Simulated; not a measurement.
# Cu2As2O7, PBE +U: a self-consistent calculation at fixed positions

Program: an electronic-structure code (development build), plane waves with its own PAW datasets. The cell is strained, with displaced atoms. It was generated, and needn't be a real material.

## Input

Lengths are in Å, energies in eV and positions fractional. Keys for the starting density, mixing and convergence are left out.

```yaml
crystal:
  lattice:
    - [3.53087, 4.111107, 0.004495]
    - [3.547915, -4.125725, -0.003179]
    - [1.675347, -0.007695, -4.547443]
  atoms:
    - { symbol: Cu, position: [0.321068, 0.690677, 0.50082] }
    - { symbol: Cu, position: [0.68095, 0.317301, 0.497723] }
    - { symbol: As, position: [0.202987, 0.202917, 0.099002] }
    - { symbol: As, position: [0.791419, 0.79087, 0.900994] }
    - { symbol: O, position: [0.001115, 0.005565, 0.006328] }
    - { symbol: O, position: [0.396676, 0.401999, 0.760935] }
    - { symbol: O, position: [0.609942, 0.60276, 0.235374] }
    - { symbol: O, position: [0.387197, 0.05816, 0.30134] }
    - { symbol: O, position: [0.941701, 0.608624, 0.696988] }
    - { symbol: O, position: [0.609108, 0.933584, 0.709272] }
    - { symbol: O, position: [0.057316, 0.388979, 0.305899] }
kpoints:
  mp_grid: { grid: [4, 4, 4], shift: [0.5, 0.5, 0.0] }
magnetization:
  spin_polarized: true
scf:
  occupations: { method: gaussian, width: 0.0314 }
hamiltonian:
  pseudopotentials: { kind: paw }
  xc: pbe
  hubbard:
    projectors: all-electron-ortho-atomic
    sites: [{ species: Cu, l: d, u_eff: 3.44 }]
basis:
  ecutwfc: 420
```

## Result

- Free energy: -26925.4913 eV per cell, -2447.7719 eV per atom (its zero depends on the PAW datasets)
- Energy extrapolated to zero smearing: -26925.4913 eV per cell
- Valence electrons: 110
- k-points at the start of the run: 32
- Spin: collinear
- Total spin moment of the cell: about 0.0 μB

Electrons near each atom are the smooth valence density's integral over a sphere (radii in Å: Cu 1.40, As 1.40, O 0.95). The spheres may overlap, only waves up to 11 Å⁻¹ are summed, and the values aren't ionic charges. The spin moments are the program's own, from other spheres that don't overlap.

| Atom | Electrons | Spin moment, μB |
|---|---|---|
| Cu 1 | 18.83 | 0.66 |
| Cu 2 | 18.81 | -0.66 |
| As 3 | 16.62 | 0.00 |
| As 4 | 16.52 | 0.00 |
| O 5 | 5.98 | 0.00 |
| O 6 | 5.78 | 0.00 |
| O 7 | 5.82 | -0.01 |
| O 8 | 5.74 | 0.06 |
| O 9 | 5.71 | 0.07 |
| O 10 | 5.77 | -0.05 |
| O 11 | 5.71 | -0.07 |

Long-wave Fourier components of the smooth valence density, as its integral over the cell times exp(-iG·r), in electrons:

| h k l | d, Å | Re | Im |
|---|---|---|---|
| 0 1 0 | 5.179 | -8.10 | 0.59 |
| 1 0 0 | 5.163 | -8.92 | 0.27 |
| 0 0 1 | 4.548 | -14.1 | -0.23 |
| 1 -1 0 | 4.118 | 6.95 | -0.27 |
| 0 1 1 | 3.995 | 4.83 | -0.75 |
| 1 0 1 | 3.981 | 6.25 | -0.33 |
| 1 1 0 | 3.321 | 1.52 | -2.33 |
| 1 1 1 | 3.275 | -54.4 | -0.15 |
| 1 -1 -1 | 3.055 | 44.1 | 0.68 |
| 1 -1 1 | 3.050 | 42.4 | 0.57 |
| 0 1 -1 | 3.034 | 34.1 | 0.33 |
| 1 0 -1 | 3.034 | 33.5 | 0.83 |
| 0 2 0 | 2.590 | -20.4 | 0.29 |
| 2 0 0 | 2.581 | -19.0 | -0.40 |

This state isn't known to be the ground state.
